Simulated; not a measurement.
# Pr3Mg3Pt3, r2SCAN: a self-consistent calculation at fixed positions

Program: an electronic-structure code (development build), plane waves with its own PAW datasets. The cell is disordered. It was generated, and needn't be a real material.

## Input

Lengths are in Å, energies in eV and positions fractional. Keys for the starting density, mixing and convergence are left out.

```yaml
crystal:
  lattice:
    - [5.670915, 0.250335, -1.307449]
    - [-0.181188, 5.942574, -1.092452]
    - [0.098685, 0.439396, 5.925953]
  atoms:
    - { symbol: Pr, position: [0.447011, 0.678828, 0.978183] }
    - { symbol: Pr, position: [0.201141, 0.529504, 0.396423] }
    - { symbol: Pr, position: [0.134366, 0.221069, 0.853909] }
    - { symbol: Mg, position: [0.693286, 0.374135, 0.557818] }
    - { symbol: Mg, position: [0.65223, 0.16165, 0.146158] }
    - { symbol: Mg, position: [0.936912, 0.828611, 0.062084] }
    - { symbol: Pt, position: [0.561536, 0.025391, 0.71167] }
    - { symbol: Pt, position: [0.277646, 0.044672, 0.325143] }
    - { symbol: Pt, position: [0.88167, 0.907114, 0.483923] }
kpoints:
  mp_grid: { grid: [3, 3, 3], shift: [0.5, 0.0, 0.0] }
magnetization:
  spin_polarized: false
scf:
  occupations: { method: fermi_dirac }
  lower_state_search: standard
hamiltonian:
  pseudopotentials: { kind: paw }
  xc: r2scan
basis:
  ecutwfc: 500
```

## Result

- Free energy: -64234.2973 eV per cell, -7137.1441 eV per atom (its zero depends on the PAW datasets)
- Energy extrapolated to zero smearing: -64233.8328 eV per cell
- Valence electrons: 123
- k-points at the start of the run: 14
- Spin: not polarised

Electrons near each atom are the smooth valence density's integral over a sphere (radii in Å: Pr 1.40, Mg 1.40, Pt 1.40). The spheres may overlap, only waves up to 11 Å⁻¹ are summed, and the values aren't ionic charges.

| Atom | Electrons |
|---|---|
| Pr 1 | 10.50 |
| Pr 2 | 10.51 |
| Pr 3 | 10.51 |
| Mg 4 | 9.06 |
| Mg 5 | 9.21 |
| Mg 6 | 9.28 |
| Pt 7 | 17.19 |
| Pt 8 | 17.11 |
| Pt 9 | 17.05 |

Long-wave Fourier components of the smooth valence density, as its integral over the cell times exp(-iG·r), in electrons:

| h k l | d, Å | Re | Im |
|---|---|---|---|
| 0 1 0 | 6.006 | 34.1 | -3.19 |
| 0 0 1 | 5.789 | -13.0 | -4.36 |
| 1 0 0 | 5.699 | -5.45 | -0.20 |
| 1 0 -1 | 4.541 | 6.44 | 5.15 |
| 0 1 -1 | 4.392 | -10.9 | 4.74 |
| 1 1 0 | 4.203 | -3.55 | 16.4 |
| 1 -1 0 | 4.069 | 0.44 | -2.36 |
| 0 1 1 | 3.975 | -0.51 | 2.34 |
| 1 1 -1 | 3.818 | -2.79 | -0.23 |
| 1 0 1 | 3.707 | -15.9 | -13.6 |
| 1 -1 -1 | 3.454 | 13.8 | 13.5 |
| 1 -1 1 | 3.216 | -12.1 | 3.34 |
| 1 1 1 | 3.096 | 3.58 | -12.9 |
| 0 2 0 | 3.003 | 13.3 | -0.98 |

This state isn't known to be the ground state.
